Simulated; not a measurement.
# Cr4V2C4, HSE06: a self-consistent calculation at fixed positions

Program: an electronic-structure code (development build), plane waves with its own PAW datasets. The cell is strained, with displaced atoms. It was generated, and needn't be a real material.

## Input

Lengths are in Å, energies in eV and positions fractional. Keys for the starting density, mixing and convergence are left out.

```yaml
crystal:
  lattice:
    - [2.83321, -0.00403, 0.008157]
    - [1.423159, -4.556616, 0.005786]
    - [-0.020003, 0.002575, -6.859381]
  atoms:
    - { symbol: Cr, position: [0.129165, 0.741706, 0.939288] }
    - { symbol: Cr, position: [0.868224, 0.282999, 0.42889] }
    - { symbol: Cr, position: [0.837821, 0.259705, 0.067738] }
    - { symbol: Cr, position: [0.135543, 0.712132, 0.570539] }
    - { symbol: V, position: [0.417088, 0.201427, 0.739781] }
    - { symbol: V, position: [0.559737, 0.825938, 0.243007] }
    - { symbol: C, position: [0.772686, 0.470884, 0.752176] }
    - { symbol: C, position: [0.299998, 0.4874, 0.265133] }
    - { symbol: C, position: [0.527595, 0.989055, 0.009736] }
    - { symbol: C, position: [0.473938, 0.023359, 0.500241] }
kpoints:
  mp_grid: { grid: [4, 3, 2], shift: [0, 0, 0] }
magnetization:
  spin_polarized: false
scf:
  occupations: { method: fermi_dirac, width: 0.0108 }
hamiltonian:
  pseudopotentials: { kind: paw }
  xc: hse06
basis:
  ecutwfc: 420
```

## Result

The hybrid ran on the mesh above. Its free energy and density were then corrected to a 7×4×3 mesh, by adding the change that a PBE run showed between the two meshes.

- Free energy: -20328.4211 eV per cell, -2032.8421 eV per atom (its zero depends on the PAW datasets)
- Valence electrons: 98
- k-points at the start of the run: 14
- Spin: not polarised

Electrons near each atom are the smooth valence density's integral over a sphere (radii in Å: Cr 1.40, V 1.40, C 1.06). The spheres may overlap, only waves up to 11 Å⁻¹ are summed, and the values aren't ionic charges.

| Atom | Electrons |
|---|---|
| Cr 1 | 14.50 |
| Cr 2 | 14.76 |
| Cr 3 | 14.51 |
| Cr 4 | 14.15 |
| V 5 | 13.75 |
| V 6 | 13.53 |
| C 7 | 4.08 |
| C 8 | 3.97 |
| C 9 | 4.63 |
| C 10 | 4.39 |

Long-wave Fourier components of the smooth valence density, as its integral over the cell times exp(-iG·r), in electrons:

| h k l | d, Å | Re | Im |
|---|---|---|---|
| 0 0 1 | 6.859 | -0.10 | -0.77 |
| 0 1 0 | 4.555 | 1.69 | -1.84 |
| 0 1 -1 | 3.796 | 2.77 | 3.65 |
| 0 1 1 | 3.793 | 4.16 | 0.09 |
| 0 0 2 | 3.430 | 8.81 | -2.37 |
| 0 1 -2 | 2.741 | -0.95 | 2.55 |
| 0 1 2 | 2.739 | -0.23 | 0.41 |
| 1 1 0 | 2.708 | 8.17 | 1.62 |
| 1 0 0 | 2.703 | 3.82 | 0.09 |
| 1 1 -1 | 2.523 | 18.8 | 1.60 |
| 1 0 -1 | 2.519 | -13.6 | 0.49 |
| 1 1 1 | 2.514 | -13.0 | -0.11 |
| 1 0 1 | 2.510 | 12.4 | 3.86 |
| 0 0 3 | 2.286 | 2.62 | -0.77 |

This state isn't known to be the ground state.
